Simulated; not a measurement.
# S8Tl4Au2P2, PBE: a self-consistent calculation at fixed positions

Program: an electronic-structure code (development build), plane waves with its own PAW datasets. The cell is strained, with displaced atoms. It was generated, and needn't be a real material.

## Input

Lengths are in Å, energies in eV and positions fractional. Keys for the starting density, mixing and convergence are left out.

```yaml
crystal:
  lattice:
    - [6.493968, -0.047213, 0.084531]
    - [-0.048748, 6.707774, 0.085815]
    - [-0.498952, 0.122527, 8.978908]
  atoms:
    - { symbol: S, position: [0.874768, 0.48253, 0.204773] }
    - { symbol: S, position: [0.149085, 0.980858, 0.759099] }
    - { symbol: S, position: [0.10541, 0.501854, 0.771628] }
    - { symbol: S, position: [0.884677, 0.0095, 0.228485] }
    - { symbol: Tl, position: [0.450839, 0.231214, 0.156288] }
    - { symbol: Tl, position: [0.627516, 0.736025, 0.843291] }
    - { symbol: S, position: [0.291666, 0.251842, 0.516883] }
    - { symbol: S, position: [0.698765, 0.759526, 0.500684] }
    - { symbol: Au, position: [0.99467, 0.484038, 0.006012] }
    - { symbol: Au, position: [0.957681, 0.968639, 0.986809] }
    - { symbol: P, position: [0.264616, 0.236602, 0.729979] }
    - { symbol: P, position: [0.697905, 0.729904, 0.311583] }
    - { symbol: Tl, position: [0.79542, 0.283125, 0.569446] }
    - { symbol: Tl, position: [0.225665, 0.733723, 0.482014] }
    - { symbol: S, position: [0.588275, 0.237571, 0.859827] }
    - { symbol: S, position: [0.457531, 0.793081, 0.162777] }
kpoints:
  mp_grid: { grid: [3, 3, 2], shift: [0.5, 0.5, 0.0] }
magnetization:
  spin_polarized: false
scf:
  occupations: { method: fermi_dirac }
  lower_state_search: "off"
hamiltonian:
  pseudopotentials: { kind: paw }
  xc: pbe
basis:
  ecutwfc: 420
```

## Result

- Free energy: -80803.5974 eV per cell, -5050.2248 eV per atom (its zero depends on the PAW datasets)
- Energy extrapolated to zero smearing: -80803.5939 eV per cell
- Valence electrons: 148
- k-points at the start of the run: 10
- Spin: not polarised

Electrons near each atom are the smooth valence density's integral over a sphere (radii in Å: S 1.32, Tl 1.40, Au 1.40, P 1.39). The spheres may overlap, only waves up to 11 Å⁻¹ are summed, and the values aren't ionic charges.

| Atom | Electrons |
|---|---|
| S 1 | 5.90 |
| S 2 | 5.68 |
| S 3 | 5.55 |
| S 4 | 5.36 |
| Tl 5 | 11.17 |
| Tl 6 | 11.16 |
| S 7 | 5.54 |
| S 8 | 5.84 |
| Au 9 | 18.31 |
| Au 10 | 17.90 |
| P 11 | 5.71 |
| P 12 | 5.72 |
| Tl 13 | 11.17 |
| Tl 14 | 11.15 |
| S 15 | 5.20 |
| S 16 | 5.39 |

Long-wave Fourier components of the smooth valence density, as the integral over the cell of the density times exp(-iG·r), in electrons:

| h k l | d, Å | Re | Im |
|---|---|---|---|
| 0 0 1 | 8.982 | 22.9 | 4.99 |
| 0 1 0 | 6.705 | -1.48 | 1.31 |
| 1 0 0 | 6.488 | 20.4 | 10.1 |
| 0 1 1 | 5.442 | 3.98 | -1.98 |
| 1 0 -1 | 5.368 | 15.9 | 4.31 |
| 0 1 -1 | 5.307 | 1.37 | -0.12 |
| 1 0 1 | 5.157 | 20.1 | 14.1 |
| 1 -1 0 | 4.694 | -2.08 | -1.04 |
| 1 1 0 | 4.632 | -5.69 | 1.31 |
| 0 0 2 | 4.491 | 22.7 | -4.78 |
| 1 -1 -1 | 4.246 | 14.6 | -4.10 |
| 1 1 -1 | 4.137 | -19.8 | 5.58 |
| 1 1 1 | 4.097 | -6.52 | 8.90 |
| 1 -1 1 | 4.079 | 5.18 | 1.84 |

This state isn't known to be the ground state.
